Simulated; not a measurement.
# F8Mg2, a composed functional: a self-consistent calculation at fixed positions

Program: an electronic-structure code (development build), plane waves with its own PAW datasets. The cell is a known structure type with other elements put in, then strained and with its atoms displaced. It was generated, and needn't be a real material.

## Input

Lengths are in Å, energies in eV and positions fractional. Keys for the starting density, mixing and convergence are left out.

```yaml
crystal:
  lattice:
    - [-0.001305, 3.764565, -0.000946]
    - [4.363144, -1.883796, 0.002282]
    - [-1.165291, 1.884335, -6.565883]
  atoms:
    - { symbol: F, position: [0.402882, 0.258787, 0.451799] }
    - { symbol: F, position: [0.594693, 0.738706, 0.545485] }
    - { symbol: F, position: [0.157695, 0.259849, 0.960719] }
    - { symbol: F, position: [0.843096, 0.737536, 0.040876] }
    - { symbol: F, position: [0.136768, 0.92909, 0.6735] }
    - { symbol: F, position: [0.880721, 0.075358, 0.321473] }
    - { symbol: F, position: [0.549365, 0.216757, 0.11397] }
    - { symbol: F, position: [0.44881, 0.785331, 0.885731] }
    - { symbol: Mg, position: [0.17729, 0.655654, 0.284054] }
    - { symbol: Mg, position: [0.829465, 0.352197, 0.711979] }
kpoints:
  mp_grid: { grid: [5, 4, 3], shift: [0.5, 0.5, 0.0] }
magnetization:
  spin_polarized: false
scf:
  occupations: { method: fermi_dirac }
  lower_state_search: "off"
hamiltonian:
  pseudopotentials: { kind: paw }
  xc: { exchange: r2scan, correlation: pbe }
basis:
  ecutwfc: 500
```

## Result

- Free energy: -10318.3613 eV per cell, -1031.8361 eV per atom (its zero depends on the PAW datasets)
- Energy extrapolated to zero smearing: -10318.1173 eV per cell
- Valence electrons: 76
- k-points at the start of the run: 30
- Spin: not polarised

Electrons near each atom are the smooth valence density's integral over a sphere (radii in Å: F 0.96, Mg 1.40). The spheres may overlap, only waves up to 11 Å⁻¹ are summed, and the values aren't ionic charges.

| Atom | Electrons |
|---|---|
| F 1 | 6.59 |
| F 2 | 6.60 |
| F 3 | 6.54 |
| F 4 | 6.55 |
| F 5 | 6.58 |
| F 6 | 6.58 |
| F 7 | 6.48 |
| F 8 | 6.49 |
| Mg 9 | 8.33 |
| Mg 10 | 8.32 |

Long-wave Fourier components of the smooth valence density, as its integral over the cell times exp(-iG·r), in electrons:

| h k l | d, Å | Re | Im |
|---|---|---|---|
| 0 0 1 | 6.565 | 0.34 | -0.31 |
| 0 1 0 | 4.295 | 3.16 | 0.06 |
| 0 1 -1 | 3.923 | -0.10 | 0.26 |
| 1 -1 1 | 3.395 | 0.24 | -0.46 |
| 1 0 0 | 3.393 | 0.60 | -0.73 |
| 0 1 1 | 3.337 | -1.96 | -0.18 |
| 0 0 2 | 3.283 | 1.29 | -0.47 |
| 1 -1 0 | 3.279 | -0.35 | -0.35 |
| 1 0 1 | 3.279 | -0.29 | -0.02 |
| 0 1 -2 | 2.861 | 0.83 | -0.30 |
| 1 -1 2 | 2.807 | 5.87 | 0.36 |
| 1 0 -1 | 2.805 | 4.10 | 0.32 |
| 1 0 2 | 2.621 | -3.41 | 0.04 |
| 1 -1 -1 | 2.620 | -1.38 | 0.55 |

This state isn't known to be the ground state.
